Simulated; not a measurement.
# NiSnF6, r2SCAN: a self-consistent calculation at fixed positions

Program: an electronic-structure code (development build), plane waves with its own PAW datasets. The cell is a slab in vacuum. It was generated, and needn't be a real material.

## Input

Lengths are in Å, energies in eV and positions fractional. Keys for the starting density, mixing and convergence are left out.

```yaml
crystal:
  lattice:
    - [5.479158, 0.0, 0.0]
    - [0.000905, 5.122106, 0.0]
    - [0.0, 0.0, 14.026239]
  atoms:
    - { symbol: Ni, position: [0.760321, 0.811934, 0.177307] }
    - { symbol: Sn, position: [0.266927, 0.341615, 0.190564] }
    - { symbol: F, position: [0.309339, 0.541291, 0.047837] }
    - { symbol: F, position: [0.653082, 0.414612, 0.204984] }
    - { symbol: F, position: [0.447373, 0.039834, 0.111351] }
    - { symbol: F, position: [0.792451, 0.679409, 0.022801] }
    - { symbol: F, position: [0.963976, 0.209764, 0.116817] }
    - { symbol: F, position: [0.190998, 0.632396, 0.229128] }
kpoints:
  mp_grid: { grid: [4, 4, 1], shift: [0.5, 0.0, 0.0] }
magnetization:
  spin_polarized: true
scf:
  occupations: { method: fermi_dirac }
hamiltonian:
  pseudopotentials: { kind: paw }
  xc: r2scan
basis:
  ecutwfc: 500
```

## Result

- Free energy: -16734.2286 eV per cell, -2091.7786 eV per atom (its zero depends on the PAW datasets)
- Energy extrapolated to zero smearing: -16734.1760 eV per cell
- Valence electrons: 74
- k-points at the start of the run: 8
- Spin: collinear
- Total spin moment of the cell: about 2.0 μB

Electrons near each atom are the smooth valence density's integral over a sphere (radii in Å: Ni 1.38, Sn 1.40, F 0.96). The spheres may overlap, only waves up to 11 Å⁻¹ are summed, and the values aren't ionic charges. The spin moments are the program's own, from other spheres that don't overlap.

| Atom | Electrons | Spin moment, μB |
|---|---|---|
| Ni 1 | 16.52 | 1.62 |
| Sn 2 | 13.12 | -0.01 |
| F 3 | 6.56 | 0.25 |
| F 4 | 6.69 | 0.00 |
| F 5 | 6.62 | -0.02 |
| F 6 | 6.44 | 0.56 |
| F 7 | 6.64 | -0.04 |
| F 8 | 6.96 | -0.03 |

Long-wave Fourier components of the smooth valence density, as the integral over the cell of the density times exp(-iG·r), in electrons:

| h k l | d, Å | Re | Im |
|---|---|---|---|
| 0 0 1 | 14.026 | 39.8 | -53.8 |
| 0 0 2 | 7.013 | -17.0 | -45.9 |
| 1 0 0 | 5.479 | -2.08 | 3.62 |
| 0 1 0 | 5.122 | -11.1 | 6.46 |
| 1 0 1 | 5.104 | 0.58 | 5.16 |
| 1 0 -1 | 5.104 | -3.17 | 1.90 |
| 0 1 1 | 4.811 | -2.06 | 11.1 |
| 0 1 -1 | 4.811 | -6.51 | -2.63 |
| 0 0 3 | 4.675 | -29.0 | -0.59 |
| 1 0 2 | 4.318 | 4.57 | 2.07 |
| 1 0 -2 | 4.318 | -3.81 | -1.73 |
| 0 1 2 | 4.136 | 2.56 | 1.41 |
| 0 1 -2 | 4.136 | 2.96 | 1.99 |
| 1 1 0 | 3.742 | -17.5 | 13.0 |

This state isn't known to be the ground state.
